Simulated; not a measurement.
# Cr6S8, r2SCAN: a self-consistent calculation at fixed positions

Program: an electronic-structure code (development build), plane waves with its own PAW datasets. The cell is a known structure type with other elements put in, at an estimated volume. It was generated, and needn't be a real material.

## Input

Lengths are in Å, energies in eV and positions fractional. Keys for the starting density, mixing and convergence are left out.

```yaml
crystal:
  lattice:
    - [0.0, 5.043903, 5.043903]
    - [5.043903, 0.0, 5.043903]
    - [5.043903, 5.043903, 0.0]
  atoms:
    - { symbol: Cr, position: [0.125, 0.125, 0.125] }
    - { symbol: Cr, position: [0.875, 0.875, 0.875] }
    - { symbol: Cr, position: [0.5, 0.5, 0.5] }
    - { symbol: Cr, position: [0.0, 0.5, 0.5] }
    - { symbol: Cr, position: [0.5, 0.5, 0.0] }
    - { symbol: Cr, position: [0.5, 0.0, 0.5] }
    - { symbol: S, position: [0.2505, 0.2505, 0.2505] }
    - { symbol: S, position: [0.2515, 0.7495, 0.7495] }
    - { symbol: S, position: [0.2505, 0.2505, 0.7485] }
    - { symbol: S, position: [0.7495, 0.2515, 0.7495] }
    - { symbol: S, position: [0.7485, 0.2505, 0.2505] }
    - { symbol: S, position: [0.7495, 0.7495, 0.7495] }
    - { symbol: S, position: [0.2505, 0.7485, 0.2505] }
    - { symbol: S, position: [0.7495, 0.7495, 0.2515] }
kpoints:
  mp_grid: { grid: [3, 3, 3], shift: [0.0, 0.0, 0.0] }
magnetization:
  spin_polarized: false
scf:
  occupations: { method: gaussian, width: 0.0278 }
  lower_state_search: "off"
hamiltonian:
  pseudopotentials: { kind: paw }
  xc: r2scan
basis:
  ecutwfc: 500
```

## Result

- Free energy: -27544.3322 eV per cell, -1967.4523 eV per atom (its zero depends on the PAW datasets)
- Energy extrapolated to zero smearing: -27544.3264 eV per cell
- Valence electrons: 132
- k-points at the start of the run: 4
- Spin: not polarised

Electrons near each atom are the smooth valence density's integral over a sphere (radii in Å: Cr 1.40, S 1.32). The spheres may overlap, only waves up to 11 Å⁻¹ are summed, and the values aren't ionic charges.

| Atom | Electrons |
|---|---|
| Cr 1 | 13.83 |
| Cr 2 | 13.83 |
| Cr 3 | 13.09 |
| Cr 4 | 13.09 |
| Cr 5 | 13.09 |
| Cr 6 | 13.09 |
| S 7 | 5.45 |
| S 8 | 5.45 |
| S 9 | 5.45 |
| S 10 | 5.45 |
| S 11 | 5.45 |
| S 12 | 5.45 |
| S 13 | 5.45 |
| S 14 | 5.45 |

Long-wave Fourier components of the smooth valence density, as the integral over the cell of the density times exp(-iG·r), in electrons:

| h k l | d, Å | Re | Im |
|---|---|---|---|
| 0 0 1 | 5.824 | -7.36 | 0.00 |
| 0 1 0 | 5.824 | -7.36 | 0.00 |
| 1 0 0 | 5.824 | -7.36 | 0.00 |
| 1 1 1 | 5.824 | 7.36 | 0.00 |
| 0 1 -1 | 3.567 | 20.5 | 0.00 |
| 1 0 -1 | 3.567 | 20.5 | 0.00 |
| 1 1 2 | 3.567 | -20.5 | 0.00 |
| 1 2 1 | 3.567 | -20.5 | 0.00 |
| 1 -1 0 | 3.567 | 20.5 | 0.00 |
| 2 1 1 | 3.567 | -20.5 | 0.00 |
| 0 1 2 | 3.042 | -32.1 | 0.00 |
| 0 2 1 | 3.042 | -32.1 | 0.00 |
| 1 0 2 | 3.042 | -32.1 | 0.00 |
| 1 1 -1 | 3.042 | 32.1 | 0.00 |

This state isn't known to be the ground state. Spin polarisation was switched off, and a magnetic state may lie much lower.
